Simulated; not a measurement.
# Sb2Be2Na2, PBE: a self-consistent calculation at fixed positions

Program: an electronic-structure code (development build), plane waves with its own PAW datasets. The cell matches entry 7221254 of the Crystallography Open Database, at 0.988 times its volume per atom.

## Input

Lengths are in Å, energies in eV and positions fractional. Keys for the starting density, mixing and convergence are left out.

```yaml
crystal:
  lattice:
    - [4.127142, 0.0, 0.0]
    - [-2.063571, 3.57421, 0.0]
    - [0.0, 0.0, 9.282085]
  atoms:
    - { symbol: Sb, position: [0.3333, 0.6667, 0.25] }
    - { symbol: Sb, position: [0.6666, 0.3333, 0.75] }
    - { symbol: Be, position: [0.3333, 0.6667, 0.75] }
    - { symbol: Be, position: [0.6666, 0.3333, 0.25] }
    - { symbol: Na, position: [0.0, 0.0, 0.0] }
    - { symbol: Na, position: [0.0, 0.0, 0.5] }
kpoints:
  mp_grid: { grid: [5, 5, 2], shift: [0.0, 0.0, 0.0] }
magnetization:
  spin_polarized: false
scf:
  occupations: { method: fermi_dirac }
  lower_state_search: "off"
hamiltonian:
  pseudopotentials: { kind: paw }
  xc: pbe
basis:
  ecutwfc: 420
```

## Result

- Free energy: -16128.3701 eV per cell, -2688.0617 eV per atom (its zero depends on the PAW datasets)
- Energy extrapolated to zero smearing: -16128.3693 eV per cell
- Valence electrons: 52
- k-points at the start of the run: 18
- Spin: not polarised

Electrons near each atom are the smooth valence density's integral over a sphere (radii in Å: Sb 1.40, Be 1.31, Na 1.40). The spheres may overlap, only waves up to 11 Å⁻¹ are summed, and the values aren't ionic charges.

| Atom | Electrons |
|---|---|
| Sb 1 | 13.33 |
| Sb 2 | 13.33 |
| Be 3 | 1.88 |
| Be 4 | 1.88 |
| Na 5 | 8.23 |
| Na 6 | 8.23 |

Long-wave Fourier components of the smooth valence density, as its integral over the cell times exp(-iG·r), in electrons:

| h k l | d, Å | Re | Im |
|---|---|---|---|
| 0 0 2 | 4.641 | -10.7 | 0.00 |
| 0 1 0 | 3.574 | 3.14 | 0.00 |
| 1 0 0 | 3.574 | 3.14 | 0.00 |
| 1 -1 0 | 3.574 | 3.14 | 0.00 |
| 0 1 1 | 3.336 | 15.6 | 0.00 |
| 0 1 -1 | 3.336 | -15.6 | 0.00 |
| 1 0 1 | 3.336 | -15.6 | 0.00 |
| 1 0 -1 | 3.336 | 15.6 | 0.00 |
| 1 -1 1 | 3.336 | 15.6 | 0.00 |
| 1 -1 -1 | 3.336 | -15.6 | 0.00 |
| 0 1 2 | 2.832 | 21.9 | 0.00 |
| 0 1 -2 | 2.832 | 21.9 | 0.00 |
| 1 0 2 | 2.832 | 21.9 | 0.00 |
| 1 0 -2 | 2.832 | 21.9 | 0.00 |

This state isn't known to be the ground state.
